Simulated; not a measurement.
# Sc4Ag4, r2SCAN: a self-consistent calculation at fixed positions

Program: an electronic-structure code (development build), plane waves with its own PAW datasets. The cell is disordered. It was generated, and needn't be a real material.

## Input

Lengths are in Å, energies in eV and positions fractional. Keys for the starting density, mixing and convergence are left out.

```yaml
crystal:
  lattice:
    - [5.727594, 0.129678, -0.172986]
    - [0.642877, 5.619354, -0.439653]
    - [0.252804, 0.200399, 5.538843]
  atoms:
    - { symbol: Sc, position: [0.226187, 0.3899, 0.873137] }
    - { symbol: Sc, position: [0.597564, 0.591078, 0.51007] }
    - { symbol: Sc, position: [0.260673, 0.191032, 0.366488] }
    - { symbol: Sc, position: [0.71942, 0.428262, 0.003524] }
    - { symbol: Ag, position: [0.340481, 0.885037, 0.876313] }
    - { symbol: Ag, position: [0.806866, 0.965566, 0.775151] }
    - { symbol: Ag, position: [0.160679, 0.717614, 0.278427] }
    - { symbol: Ag, position: [0.733169, 0.982367, 0.258577] }
kpoints:
  mp_grid: { grid: [3, 3, 3], shift: [0.0, 0.0, 0.5] }
magnetization:
  spin_polarized: false
scf:
  occupations: { method: fermi_dirac, width: 0.0793 }
  lower_state_search: "off"
hamiltonian:
  pseudopotentials: { kind: paw }
  xc: r2scan
basis:
  ecutwfc: 500
```

## Result

- Free energy: -38976.3050 eV per cell, -4872.0381 eV per atom (its zero depends on the PAW datasets)
- Energy extrapolated to zero smearing: -38976.2203 eV per cell
- Valence electrons: 120
- k-points at the start of the run: 14
- Spin: not polarised

Electrons near each atom are the smooth valence density's integral over a sphere (radii in Å: Sc 1.40, Ag 1.40). The spheres may overlap, only waves up to 11 Å⁻¹ are summed, and the values aren't ionic charges.

| Atom | Electrons |
|---|---|
| Sc 1 | 9.52 |
| Sc 2 | 9.45 |
| Sc 3 | 9.38 |
| Sc 4 | 9.47 |
| Ag 5 | 18.13 |
| Ag 6 | 18.03 |
| Ag 7 | 18.15 |
| Ag 8 | 18.14 |

Long-wave Fourier components of the smooth valence density, as the integral over the cell of the density times exp(-iG·r), in electrons:

| h k l | d, Å | Re | Im |
|---|---|---|---|
| 1 0 0 | 5.676 | -4.48 | 0.15 |
| 0 1 0 | 5.614 | 22.7 | 19.7 |
| 0 0 1 | 5.543 | 11.0 | -4.74 |
| 1 1 0 | 4.301 | 6.62 | 14.9 |
| 0 1 -1 | 4.024 | -0.20 | -5.18 |
| 1 0 1 | 4.009 | -3.32 | -8.34 |
| 1 0 -1 | 3.924 | 2.66 | 3.44 |
| 0 1 1 | 3.870 | 7.27 | 2.60 |
| 1 -1 0 | 3.740 | -3.56 | 13.4 |
| 1 1 -1 | 3.421 | -11.9 | -2.51 |
| 1 1 1 | 3.376 | 16.8 | -6.61 |
| 1 -1 1 | 3.160 | -21.2 | 7.71 |
| 1 -1 -1 | 3.045 | -9.14 | -9.51 |
| 2 0 0 | 2.838 | -46.2 | -3.23 |

This state isn't known to be the ground state.
